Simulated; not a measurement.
# As2Cd2PGe, RPBE: a self-consistent calculation at fixed positions

Program: an electronic-structure code (development build), plane waves with its own PAW datasets. The cell is a crystal's, with a point defect. It was generated, and needn't be a real material.

## Input

Lengths are in Å, energies in eV and positions fractional. Keys for the starting density, mixing and convergence are left out.

```yaml
crystal:
  lattice:
    - [4.38792, 0.004394, -0.001344]
    - [-2.190154, 3.795057, 0.006445]
    - [-0.002198, 0.010907, 7.176406]
  atoms:
    - { symbol: As, position: [0.34489, 0.658097, 0.240682] }
    - { symbol: As, position: [0.687615, 0.305047, 0.766577] }
    - { symbol: Cd, position: [0.309841, 0.646265, 0.615437] }
    - { symbol: Cd, position: [0.675798, 0.331482, 0.371211] }
    - { symbol: P, position: [0.999341, 0.002424, 0.019491] }
    - { symbol: Ge, position: [0.433366, 0.496537, 0.984209] }
kpoints:
  mp_grid: { grid: [5, 5, 3], shift: [0.5, 0.5, 0.0] }
magnetization:
  spin_polarized: false
scf:
  occupations: { method: fermi_dirac }
  lower_state_search: "off"
hamiltonian:
  pseudopotentials: { kind: paw }
  xc: rpbe
basis:
  ecutwfc: 420
```

## Result

- Free energy: -31304.0140 eV per cell, -5217.3357 eV per atom (its zero depends on the PAW datasets)
- Energy extrapolated to zero smearing: -31303.9749 eV per cell
- Valence electrons: 89
- k-points at the start of the run: 38
- Spin: not polarised

Electrons near each atom are the smooth valence density's integral over a sphere (radii in Å: As 1.40, Cd 1.40, P 1.39, Ge 1.40). The spheres may overlap, only waves up to 11 Å⁻¹ are summed, and the values aren't ionic charges.

| Atom | Electrons |
|---|---|
| As 1 | 14.44 |
| As 2 | 14.12 |
| Cd 3 | 18.83 |
| Cd 4 | 18.82 |
| P 5 | 4.72 |
| Ge 6 | 13.88 |

Long-wave Fourier components of the smooth valence density, as its integral over the cell times exp(-iG·r), in electrons:

| h k l | d, Å | Re | Im |
|---|---|---|---|
| 0 0 1 | 7.176 | -7.25 | -0.40 |
| 1 0 0 | 3.803 | -30.6 | -3.88 |
| 0 1 0 | 3.797 | -35.1 | -2.64 |
| 1 -1 0 | 3.796 | -16.8 | 7.52 |
| 0 0 2 | 3.588 | -8.23 | 2.58 |
| 1 0 1 | 3.361 | 0.42 | -0.60 |
| 0 1 1 | 3.361 | 5.11 | -0.43 |
| 1 0 -1 | 3.359 | 0.72 | -4.43 |
| 1 -1 -1 | 3.358 | 21.7 | 5.05 |
| 1 -1 1 | 3.353 | 21.6 | 0.62 |
| 0 1 -1 | 3.352 | 0.35 | -0.94 |
| 0 1 2 | 2.612 | 22.7 | 1.45 |
| 1 0 2 | 2.611 | -22.5 | -9.21 |
| 1 -1 -2 | 2.610 | -3.07 | 2.95 |

This state isn't known to be the ground state.
